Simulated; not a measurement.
# Na4Ag2As2, a composed functional: a self-consistent calculation at fixed positions

Program: an electronic-structure code (development build), plane waves with its own PAW datasets. The cell is strained, with displaced atoms. It was generated, and needn't be a real material.

## Input

Lengths are in Å, energies in eV and positions fractional. Keys for the starting density, mixing and convergence are left out.

```yaml
crystal:
  lattice:
    - [4.38821, 3.609392, -0.079903]
    - [4.558758, -3.813077, -0.022084]
    - [0.064859, 0.043914, -5.666318]
  atoms:
    - { symbol: Na, position: [0.704907, 0.931919, 0.715354] }
    - { symbol: Na, position: [0.322771, 0.038145, 0.237893] }
    - { symbol: Na, position: [0.966488, 0.702872, 0.273442] }
    - { symbol: Na, position: [0.043886, 0.322283, 0.742043] }
    - { symbol: Ag, position: [0.469249, 0.505441, 0.970728] }
    - { symbol: Ag, position: [0.461231, 0.498153, 0.508305] }
    - { symbol: As, position: [0.203348, 0.780862, 0.742172] }
    - { symbol: As, position: [0.79319, 0.211454, 0.243357] }
kpoints:
  mp_grid: { grid: [3, 3, 3], shift: [0.0, 0.0, 0.5] }
magnetization:
  spin_polarized: false
scf:
  occupations: { method: fermi_dirac, width: 0.0141 }
  lower_state_search: "off"
hamiltonian:
  pseudopotentials: { kind: paw }
  xc:
    exchange: { pbe: { weight: 1.0, kappa: 0.932, mu: 0.1226 } }
    correlation: pbesol
basis:
  ecutwfc: 420
```

## Result

- Free energy: -30577.1273 eV per cell, -3822.1409 eV per atom (its zero depends on the PAW datasets)
- Energy extrapolated to zero smearing: -30577.1273 eV per cell
- Valence electrons: 104
- k-points at the start of the run: 14
- Spin: not polarised

Electrons near each atom are the smooth valence density's integral over a sphere (radii in Å: Na 1.40, Ag 1.40, As 1.40). The spheres may overlap, only waves up to 11 Å⁻¹ are summed, and the values aren't ionic charges.

| Atom | Electrons |
|---|---|
| Na 1 | 8.27 |
| Na 2 | 8.25 |
| Na 3 | 8.26 |
| Na 4 | 8.26 |
| Ag 5 | 18.14 |
| Ag 6 | 18.17 |
| As 7 | 14.20 |
| As 8 | 13.93 |

Long-wave Fourier components of the smooth valence density, as the integral over the cell of the density times exp(-iG·r), in electrons:

| h k l | d, Å | Re | Im |
|---|---|---|---|
| 0 1 0 | 5.841 | -18.7 | 2.38 |
| 0 0 1 | 5.665 | -3.05 | 3.82 |
| 1 0 0 | 5.582 | -15.5 | -7.14 |
| 1 1 0 | 4.469 | 36.8 | 8.23 |
| 0 1 1 | 4.071 | -14.7 | -7.67 |
| 0 1 -1 | 4.061 | 14.3 | 3.92 |
| 1 0 1 | 4.031 | 12.4 | -2.34 |
| 1 0 -1 | 3.924 | -14.5 | 1.66 |
| 1 -1 0 | 3.708 | 5.41 | 6.84 |
| 1 1 1 | 3.549 | 0.08 | -1.71 |
| 1 1 -1 | 3.469 | 2.61 | -5.49 |
| 1 -1 1 | 3.126 | -17.3 | 3.69 |
| 1 -1 -1 | 3.079 | 16.8 | -5.52 |
| 0 2 0 | 2.920 | 7.55 | 2.03 |

This state isn't known to be the ground state.
